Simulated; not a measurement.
# Cs2VNaF6, r2SCAN: a self-consistent calculation at fixed positions

Program: an electronic-structure code (development build), plane waves with its own PAW datasets. The cell is a known structure type with other elements put in, at an estimated volume. It was generated, and needn't be a real material.

## Input

Lengths are in Å, energies in eV and positions fractional. Keys for the starting density, mixing and convergence are left out.

```yaml
crystal:
  lattice:
    - [0.0, 4.350463, 4.350463]
    - [4.350463, 0.0, 4.350463]
    - [4.350463, 4.350463, 0.0]
  atoms:
    - { symbol: Cs, position: [0.25, 0.25, 0.25] }
    - { symbol: Cs, position: [0.75, 0.75, 0.75] }
    - { symbol: V, position: [0.0, 0.0, 0.0] }
    - { symbol: Na, position: [0.5, 0.5, 0.5] }
    - { symbol: F, position: [0.771, 0.229, 0.229] }
    - { symbol: F, position: [0.229, 0.771, 0.229] }
    - { symbol: F, position: [0.229, 0.771, 0.771] }
    - { symbol: F, position: [0.771, 0.229, 0.771] }
    - { symbol: F, position: [0.229, 0.229, 0.771] }
    - { symbol: F, position: [0.771, 0.771, 0.229] }
kpoints:
  mp_grid: { grid: [4, 4, 4], shift: [0.0, 0.0, 0.0] }
magnetization:
  spin_polarized: false
scf:
  occupations: { method: fermi_dirac }
  lower_state_search: "off"
hamiltonian:
  pseudopotentials: { kind: paw }
  xc: r2scan
basis:
  ecutwfc: 500
```

## Result

- Free energy: -20649.2125 eV per cell, -2064.9212 eV per atom (its zero depends on the PAW datasets)
- Energy extrapolated to zero smearing: -20649.0231 eV per cell
- Valence electrons: 82
- k-points at the start of the run: 8
- Spin: not polarised

Electrons near each atom are the smooth valence density's integral over a sphere (radii in Å: Cs 1.40, V 1.40, Na 1.40, F 0.96). The spheres may overlap, only waves up to 11 Å⁻¹ are summed, and the values aren't ionic charges.

| Atom | Electrons |
|---|---|
| Cs 1 | 6.71 |
| Cs 2 | 6.71 |
| V 3 | 12.54 |
| Na 4 | 8.31 |
| F 5 | 6.74 |
| F 6 | 6.74 |
| F 7 | 6.74 |
| F 8 | 6.74 |
| F 9 | 6.74 |
| F 10 | 6.74 |

Long-wave Fourier components of the smooth valence density, as the integral over the cell of the density times exp(-iG·r), in electrons:

| h k l | d, Å | Re | Im |
|---|---|---|---|
| 0 0 1 | 5.024 | 7.93 | 0.00 |
| 0 1 0 | 5.024 | 7.93 | 0.00 |
| 1 0 0 | 5.024 | 7.93 | 0.00 |
| 1 1 1 | 5.024 | 7.93 | 0.00 |
| 0 1 1 | 4.351 | 20.3 | 0.00 |
| 1 0 1 | 4.351 | 20.3 | 0.00 |
| 1 1 0 | 4.351 | 20.3 | 0.00 |
| 0 1 -1 | 3.076 | 10.9 | 0.00 |
| 1 0 -1 | 3.076 | 10.9 | 0.00 |
| 1 1 2 | 3.076 | 10.9 | 0.00 |
| 1 2 1 | 3.076 | 10.9 | 0.00 |
| 1 -1 0 | 3.076 | 10.9 | 0.00 |
| 2 1 1 | 3.076 | 10.9 | 0.00 |
| 0 1 2 | 2.623 | -0.12 | 0.00 |

This state isn't known to be the ground state.
